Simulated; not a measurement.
# ThPd2Ge2, a composed functional with spin-orbit coupling: a self-consistent calculation at fixed positions

Program: an electronic-structure code (development build), plane waves with its own PAW datasets. The cell matches entry 1539345 of the Crystallography Open Database, at 1.050 times its volume per atom.

## Input

Lengths are in Å, energies in eV and positions fractional. Keys for the starting density, mixing and convergence are left out.

```yaml
crystal:
  lattice:
    - [0.0, 4.365084, 0.0]
    - [4.365084, 0.0, 0.0]
    - [2.182542, 2.182542, -5.134436]
  atoms:
    - { symbol: Th, position: [0.0, 0.0, 0.0] }
    - { symbol: Pd, position: [0.75, 0.25, 0.5] }
    - { symbol: Pd, position: [0.25, 0.75, 0.5] }
    - { symbol: Ge, position: [0.375, 0.375, 0.25] }
    - { symbol: Ge, position: [0.625, 0.625, 0.75] }
kpoints:
  mp_grid: { grid: [3, 3, 2], shift: [0, 0, 0] }
magnetization:
  noncollinear: true
  spin_orbit: true
scf:
  occupations: { method: fermi_dirac, width: 0.0866 }
hamiltonian:
  pseudopotentials: { kind: paw_fr }
  xc:
    exchange: hjs_pbesol
    correlation: pbesol
    exx: { coeff: 0.275, omega: 0.259 }
basis:
  ecutwfc: 420
```

## Result

The hybrid ran on the mesh above. Its free energy and density were then corrected to a 5×5×4 mesh, by adding the change that a PBEsol run showed between the two meshes.

- Free energy: -35528.9713 eV per cell, -7105.7943 eV per atom (its zero depends on the PAW datasets)
- Valence electrons: 76
- k-points at the start of the run: 8
- Spin: spinor wavefunctions, with every site's spin moment under 0.01 μB

Electrons near each atom are the smooth valence density's integral over a sphere (radii in Å: Th 1.40, Pd 1.40, Ge 1.40). The spheres may overlap, only waves up to 11 Å⁻¹ are summed, and the values aren't ionic charges.

| Atom | Electrons |
|---|---|
| Th 1 | 8.31 |
| Pd 2 | 17.49 |
| Pd 3 | 17.49 |
| Ge 4 | 13.16 |
| Ge 5 | 13.16 |

Long-wave Fourier components of the smooth valence density, as its integral over the cell times exp(-iG·r), in electrons:

| h k l | d, Å | Re | Im |
|---|---|---|---|
| 0 0 1 | 5.134 | -23.0 | 0.00 |
| 0 1 0 | 4.017 | -9.77 | 0.00 |
| 0 1 1 | 4.017 | -9.78 | 0.00 |
| 1 0 0 | 4.017 | -9.77 | 0.00 |
| 1 0 1 | 4.017 | -9.78 | 0.00 |
| 1 1 1 | 3.087 | -0.43 | 0.00 |
| 1 -1 0 | 3.087 | -0.43 | 0.00 |
| 0 1 2 | 2.694 | 15.7 | 0.00 |
| 0 1 -1 | 2.694 | 15.7 | 0.00 |
| 1 0 2 | 2.694 | 15.7 | 0.00 |
| 1 0 -1 | 2.694 | 15.7 | 0.00 |
| 1 1 0 | 2.645 | 23.7 | 0.00 |
| 1 1 2 | 2.645 | 23.6 | 0.00 |
| 1 -1 1 | 2.645 | 23.7 | 0.00 |

This state isn't known to be the ground state.
